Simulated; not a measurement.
# V2Fe2, HSE06: a self-consistent calculation at fixed positions

Program: an electronic-structure code (development build), plane waves with its own PAW datasets. The cell is strained, with displaced atoms. It was generated, and needn't be a real material.

## Input

Lengths are in Å, energies in eV and positions fractional. Keys for the starting density, mixing and convergence are left out.

```yaml
crystal:
  lattice:
    - [2.649194, -0.110305, -2.898932]
    - [-0.012413, 2.921289, 0.097891]
    - [2.733653, 0.085478, 2.983391]
  atoms:
    - { symbol: V, position: [0.984906, 0.502368, 0.471973], spin: 2.0 }
    - { symbol: V, position: [0.507305, 0.531903, 0.011759], spin: 2.0 }
    - { symbol: Fe, position: [0.975815, 0.027738, 0.984716], spin: 4.0 }
    - { symbol: Fe, position: [0.492499, 0.988952, 0.463282], spin: 4.0 }
kpoints:
  mp_grid: { grid: [5, 6, 5], shift: [0, 0, 0] }
magnetization:
  spin_polarized: true
scf:
  occupations: { method: fermi_dirac, width: 0.0491 }
hamiltonian:
  pseudopotentials: { kind: paw }
  xc: hse06
basis:
  ecutwfc: 420
```

## Result

- Free energy: -14779.1453 eV per cell, -3694.7863 eV per atom (its zero depends on the PAW datasets)
- Energy extrapolated to zero smearing: -14779.1381 eV per cell
- Valence electrons: 58
- k-points at the start of the run: 76
- Spin: collinear
- Total spin moment of the cell: about 1.6 μB

Electrons near each atom are the smooth valence density's integral over a sphere (radii in Å: V 1.40, Fe 1.40). The spheres may overlap, only waves up to 11 Å⁻¹ are summed, and the values aren't ionic charges. The spin moments are the program's own, from other spheres that don't overlap.

| Atom | Electrons | Spin moment, μB |
|---|---|---|
| V 1 | 12.80 | -1.57 |
| V 2 | 12.85 | -1.46 |
| Fe 3 | 16.27 | 2.79 |
| Fe 4 | 16.30 | 2.76 |

Long-wave Fourier components of the smooth valence density, as the integral over the cell of the density times exp(-iG·r), in electrons:

| h k l | d, Å | Re | Im |
|---|---|---|---|
| 0 0 1 | 4.028 | 0.42 | -4.25 |
| 1 0 0 | 3.908 | -0.18 | 2.75 |
| 1 0 -1 | 2.935 | 5.97 | -1.00 |
| 0 1 0 | 2.916 | 6.11 | 0.59 |
| 1 0 1 | 2.690 | 5.66 | 4.45 |
| 0 1 1 | 2.406 | 0.59 | -0.72 |
| 1 -1 0 | 2.398 | -0.56 | 3.70 |
| 0 1 -1 | 2.321 | -0.29 | -1.42 |
| 1 1 0 | 2.281 | -0.12 | -3.43 |
| 1 -1 -1 | 2.142 | 29.3 | 0.78 |
| 0 0 2 | 2.014 | 26.7 | 6.47 |
| 1 1 -1 | 2.003 | 27.7 | -3.44 |
| 1 -1 1 | 1.988 | 26.6 | 7.14 |
| 1 1 1 | 1.967 | 26.5 | 3.05 |

This state isn't known to be the ground state.
